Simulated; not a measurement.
# Ti2Se2, r2SCAN: a self-consistent calculation at fixed positions

Program: an electronic-structure code (development build), plane waves with its own PAW datasets. The cell is a known structure type with other elements put in, at an estimated volume. It was generated, and needn't be a real material.

## Input

Lengths are in Å, energies in eV and positions fractional. Keys for the starting density, mixing and convergence are left out.

```yaml
crystal:
  lattice:
    - [2.73541654, 2.73541654, 0.0]
    - [-2.73541654, 2.73541654, 0.0]
    - [0.0, 0.0, 5.47083307]
  atoms:
    - { symbol: Ti, position: [0.0, 0.0, 0.0], spin: 2.0 }
    - { symbol: Ti, position: [0.5, 0.5, 0.5], spin: 2.0 }
    - { symbol: Se, position: [0.0, 0.0, 0.5] }
    - { symbol: Se, position: [0.5, 0.5, 0.0] }
kpoints:
  mp_grid: { grid: [5, 5, 4], shift: [0.5, 0.5, 0.5] }
magnetization:
  spin_polarized: true
scf:
  occupations: { method: gaussian, width: 0.0135 }
hamiltonian:
  pseudopotentials: { kind: paw }
  xc: r2scan
basis:
  ecutwfc: 500
```

## Result

- Free energy: -15969.3009 eV per cell, -3992.3252 eV per atom (its zero depends on the PAW datasets)
- Energy extrapolated to zero smearing: -15969.3007 eV per cell
- Valence electrons: 56
- k-points at the start of the run: 50 (the crystal's symmetry wasn't imposed)
- Spin: collinear
- Total spin moment of the cell: about 0.0 μB

Electrons near each atom are the smooth valence density's integral over a sphere (radii in Å: Ti 1.40, Se 1.40). The spheres may overlap, only waves up to 11 Å⁻¹ are summed, and the values aren't ionic charges. The spin moments are the program's own, from other spheres that don't overlap.

| Atom | Electrons | Spin moment, μB |
|---|---|---|
| Ti 1 | 10.65 | -1.43 |
| Ti 2 | 10.65 | 1.43 |
| Se 3 | 15.27 | 0.00 |
| Se 4 | 15.27 | 0.00 |

Long-wave Fourier components of the smooth valence density, as the integral over the cell of the density times exp(-iG·r), in electrons:

| h k l | d, Å | Re | Im |
|---|---|---|---|
| 0 1 1 | 3.159 | -7.42 | 0.00 |
| 0 1 -1 | 3.159 | -7.42 | 0.00 |
| 1 0 1 | 3.159 | -7.42 | 0.00 |
| 1 0 -1 | 3.159 | -7.42 | 0.00 |
| 1 1 0 | 2.735 | 34.1 | 0.00 |
| 1 -1 0 | 2.735 | 34.1 | 0.00 |
| 0 0 2 | 2.735 | 33.9 | 0.00 |
| 1 1 1 | 2.447 | 0.09 | 0.00 |
| 1 1 -1 | 2.447 | -0.09 | 0.00 |
| 1 -1 1 | 2.447 | -0.09 | 0.00 |
| 1 -1 -1 | 2.447 | 0.09 | 0.00 |
| 0 1 2 | 2.233 | 0.07 | 0.00 |
| 0 1 -2 | 2.233 | -0.07 | 0.00 |
| 0 2 0 | 1.934 | 24.5 | 0.00 |

This state isn't known to be the ground state.
